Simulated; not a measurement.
# I2O2, a composed functional: a self-consistent calculation at fixed positions

Program: an electronic-structure code (development build), plane waves with its own PAW datasets. The cell is a crystal's, with a point defect. It was generated, and needn't be a real material.

## Input

Lengths are in Å, energies in eV and positions fractional. Keys for the starting density, mixing and convergence are left out.

```yaml
crystal:
  lattice:
    - [-0.001712, 3.884828, 0.032376]
    - [3.772558, -0.001643, -0.034575]
    - [1.962113, 1.872658, -8.318569]
  atoms:
    - { symbol: I, position: [0.247974, 0.101936, 0.637959] }
    - { symbol: I, position: [0.871449, 0.811147, 0.33729] }
    - { symbol: O, position: [0.548893, 0.049091, 0.981152] }
    - { symbol: O, position: [0.994313, 0.598856, 0.023576] }
kpoints:
  mp_grid: { grid: [5, 5, 2], shift: [0.0, 0.0, 0.5] }
magnetization:
  spin_polarized: false
scf:
  occupations: { method: fermi_dirac }
  lower_state_search: "off"
hamiltonian:
  pseudopotentials: { kind: paw }
  xc:
    exchange: { pbe: { weight: 1.0, kappa: 0.602, mu: 0.202 } }
    correlation: pbe
basis:
  ecutwfc: 420
```

## Result

- Free energy: -16101.8348 eV per cell, -4025.4587 eV per atom (its zero depends on the PAW datasets)
- Energy extrapolated to zero smearing: -16101.6837 eV per cell
- Valence electrons: 46
- k-points at the start of the run: 25
- Spin: not polarised

Electrons near each atom are the smooth valence density's integral over a sphere (radii in Å: I 1.40, O 0.95). The spheres may overlap, only waves up to 11 Å⁻¹ are summed, and the values aren't ionic charges.

| Atom | Electrons |
|---|---|
| I 1 | 14.79 |
| I 2 | 14.76 |
| O 3 | 5.05 |
| O 4 | 5.05 |

Long-wave Fourier components of the smooth valence density, as its integral over the cell times exp(-iG·r), in electrons:

| h k l | d, Å | Re | Im |
|---|---|---|---|
| 0 0 1 | 8.316 | -6.74 | -1.58 |
| 0 0 2 | 4.158 | 2.06 | -1.48 |
| 1 0 0 | 3.797 | 8.50 | -1.66 |
| 1 0 1 | 3.769 | 11.9 | -3.24 |
| 0 1 1 | 3.693 | 7.43 | 4.70 |
| 0 1 0 | 3.664 | 14.3 | 5.12 |
| 1 0 -1 | 3.206 | -18.1 | 11.6 |
| 1 0 2 | 3.157 | -20.5 | 3.70 |
| 0 1 2 | 3.146 | -16.2 | -5.00 |
| 0 1 -1 | 3.092 | -20.0 | -3.80 |
| 0 0 3 | 2.772 | 24.6 | 3.78 |
| 1 -1 0 | 2.707 | 6.90 | -13.0 |
| 1 1 1 | 2.705 | 11.7 | 4.04 |
| 1 -1 -1 | 2.593 | -16.6 | 6.78 |

This state isn't known to be the ground state.
